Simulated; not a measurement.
# F11NaZr2Pt, r2SCAN: a self-consistent calculation at fixed positions

Program: an electronic-structure code (development build), plane waves with its own PAW datasets. The cell is a known structure type with other elements put in, then strained and with its atoms displaced. It was generated, and needn't be a real material.

## Input

Lengths are in Å, energies in eV and positions fractional. Keys for the starting density, mixing and convergence are left out.

```yaml
crystal:
  lattice:
    - [7.399216, -0.050365, -0.081632]
    - [-0.659155, 5.557213, 0.01222]
    - [-2.073459, -1.829072, 5.050999]
  atoms:
    - { symbol: F, position: [0.351231, 0.741365, 0.609201] }
    - { symbol: F, position: [0.656903, 0.273643, 0.404147] }
    - { symbol: F, position: [0.00231, 0.334761, 0.339745] }
    - { symbol: F, position: [0.994606, 0.667104, 0.654014] }
    - { symbol: Na, position: [0.994091, 0.008519, 0.994684] }
    - { symbol: F, position: [0.499107, 0.490098, 0.004215] }
    - { symbol: F, position: [0.313977, 0.234455, 0.532562] }
    - { symbol: F, position: [0.681937, 0.772627, 0.475213] }
    - { symbol: Zr, position: [0.231818, 0.512915, 0.73723] }
    - { symbol: Zr, position: [0.774512, 0.50173, 0.276733] }
    - { symbol: F, position: [0.113358, 0.267173, 0.839164] }
    - { symbol: F, position: [0.888414, 0.734843, 0.154988] }
    - { symbol: F, position: [0.716279, 0.201411, 0.936903] }
    - { symbol: F, position: [0.282732, 0.799914, 0.046667] }
    - { symbol: Pt, position: [0.493014, 0.97831, 0.507321] }
kpoints:
  mp_grid: { grid: [3, 4, 4], shift: [0.5, 0.5, 0.0] }
magnetization:
  spin_polarized: false
scf:
  occupations: { method: fermi_dirac }
  lower_state_search: "off"
hamiltonian:
  pseudopotentials: { kind: paw }
  xc: r2scan
basis:
  ecutwfc: 500
```

## Result

- Free energy: -31337.5448 eV per cell, -2089.1697 eV per atom (its zero depends on the PAW datasets)
- Energy extrapolated to zero smearing: -31337.4982 eV per cell
- Valence electrons: 128
- k-points at the start of the run: 24
- Spin: not polarised

Electrons near each atom are the smooth valence density's integral over a sphere (radii in Å: F 0.96, Na 1.40, Zr 1.40, Pt 1.40). The spheres may overlap, only waves up to 11 Å⁻¹ are summed, and the values aren't ionic charges.

| Atom | Electrons |
|---|---|
| F 1 | 6.87 |
| F 2 | 6.80 |
| F 3 | 6.85 |
| F 4 | 6.87 |
| Na 5 | 8.41 |
| F 6 | 6.83 |
| F 7 | 6.80 |
| F 8 | 6.84 |
| Zr 9 | 11.02 |
| Zr 10 | 10.95 |
| F 11 | 6.82 |
| F 12 | 6.81 |
| F 13 | 6.77 |
| F 14 | 6.81 |
| Pt 15 | 17.00 |

Long-wave Fourier components of the smooth valence density, as its integral over the cell times exp(-iG·r), in electrons:

| h k l | d, Å | Re | Im |
|---|---|---|---|
| 1 0 0 | 6.662 | -4.00 | -0.26 |
| 0 1 0 | 5.215 | -5.24 | 1.95 |
| 1 0 -1 | 5.200 | -5.77 | 0.87 |
| 0 0 1 | 5.029 | -13.2 | 2.19 |
| 1 -1 0 | 4.720 | -13.4 | 1.54 |
| 0 1 -1 | 4.467 | -4.25 | -3.79 |
| 1 1 -1 | 4.017 | 53.9 | 2.98 |
| 1 1 0 | 3.683 | -6.07 | -2.45 |
| 2 0 -1 | 3.547 | -8.66 | 0.08 |
| 1 -1 1 | 3.465 | 1.45 | -1.51 |
| 1 -1 -1 | 3.420 | 34.2 | 0.97 |
| 1 0 1 | 3.388 | 41.5 | -1.39 |
| 2 0 0 | 3.331 | 2.98 | 2.26 |
| 2 -1 0 | 3.194 | 33.2 | 0.01 |

This state isn't known to be the ground state.
